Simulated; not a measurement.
# La4Zr2Se6, r2SCAN: a self-consistent calculation at fixed positions

Program: an electronic-structure code (development build), plane waves with its own PAW datasets. The cell is a known structure type with other elements put in, at an estimated volume. It was generated, and needn't be a real material.

## Input

Lengths are in Å, energies in eV and positions fractional. Keys for the starting density, mixing and convergence are left out.

```yaml
crystal:
  lattice:
    - [7.176231, 0.0, 0.0]
    - [3.588116, -6.222855, 0.0]
    - [2.424768, 0.0, -7.118645]
  atoms:
    - { symbol: La, position: [0.0, 0.0, 0.0] }
    - { symbol: La, position: [0.1571, 0.6858, 0.5] }
    - { symbol: La, position: [0.8429, 0.3142, 0.5] }
    - { symbol: Zr, position: [0.66845, 0.6631, 0.0] }
    - { symbol: Zr, position: [0.33155, 0.3369, 0.0] }
    - { symbol: La, position: [0.5, 0.0, 0.5] }
    - { symbol: Se, position: [0.92427, 0.6392, 0.22441] }
    - { symbol: Se, position: [0.43653, 0.6392, 0.77559] }
    - { symbol: Se, position: [0.07573, 0.3608, 0.77559] }
    - { symbol: Se, position: [0.56347, 0.3608, 0.22441] }
    - { symbol: Se, position: [0.28513, 0.0, 0.22275] }
    - { symbol: Se, position: [0.71487, 0.0, 0.77725] }
kpoints:
  mp_grid: { grid: [3, 3, 3], shift: [0.0, 0.5, 0.5] }
magnetization:
  spin_polarized: false
scf:
  occupations: { method: fermi_dirac }
  lower_state_search: "off"
hamiltonian:
  pseudopotentials: { kind: paw }
  xc: r2scan
basis:
  ecutwfc: 500
```

## Result

- Free energy: -66339.7732 eV per cell, -5528.3144 eV per atom (its zero depends on the PAW datasets)
- Energy extrapolated to zero smearing: -66339.6143 eV per cell
- Valence electrons: 164
- k-points at the start of the run: 10
- Spin: not polarised

Electrons near each atom are the smooth valence density's integral over a sphere (radii in Å: La 1.40, Zr 1.40, Se 1.40). The spheres may overlap, only waves up to 11 Å⁻¹ are summed, and the values aren't ionic charges.

| Atom | Electrons |
|---|---|
| La 1 | 8.24 |
| La 2 | 8.20 |
| La 3 | 8.20 |
| Zr 4 | 9.88 |
| Zr 5 | 9.88 |
| La 6 | 8.21 |
| Se 7 | 15.20 |
| Se 8 | 15.20 |
| Se 9 | 15.20 |
| Se 10 | 15.20 |
| Se 11 | 15.23 |
| Se 12 | 15.23 |

Long-wave Fourier components of the smooth valence density, as its integral over the cell times exp(-iG·r), in electrons:

| h k l | d, Å | Re | Im |
|---|---|---|---|
| 0 0 1 | 7.119 | 17.4 | 0.00 |
| 0 1 0 | 6.223 | -8.22 | 0.00 |
| 1 0 0 | 5.963 | -7.69 | 0.00 |
| 1 1 0 | 5.963 | -7.69 | 0.00 |
| 1 0 1 | 5.382 | -6.94 | 0.00 |
| 1 1 1 | 5.382 | -6.94 | 0.00 |
| 0 1 1 | 4.685 | -4.49 | 0.00 |
| 0 1 -1 | 4.685 | -4.49 | 0.00 |
| 1 0 -1 | 4.042 | -0.15 | 0.00 |
| 1 1 -1 | 4.042 | -0.15 | 0.00 |
| 0 0 2 | 3.559 | -34.1 | 0.00 |
| 2 1 1 | 3.541 | -1.12 | 0.00 |
| 1 2 0 | 3.541 | 0.49 | 0.00 |
| 1 -1 0 | 3.541 | 0.49 | 0.00 |

This state isn't known to be the ground state.
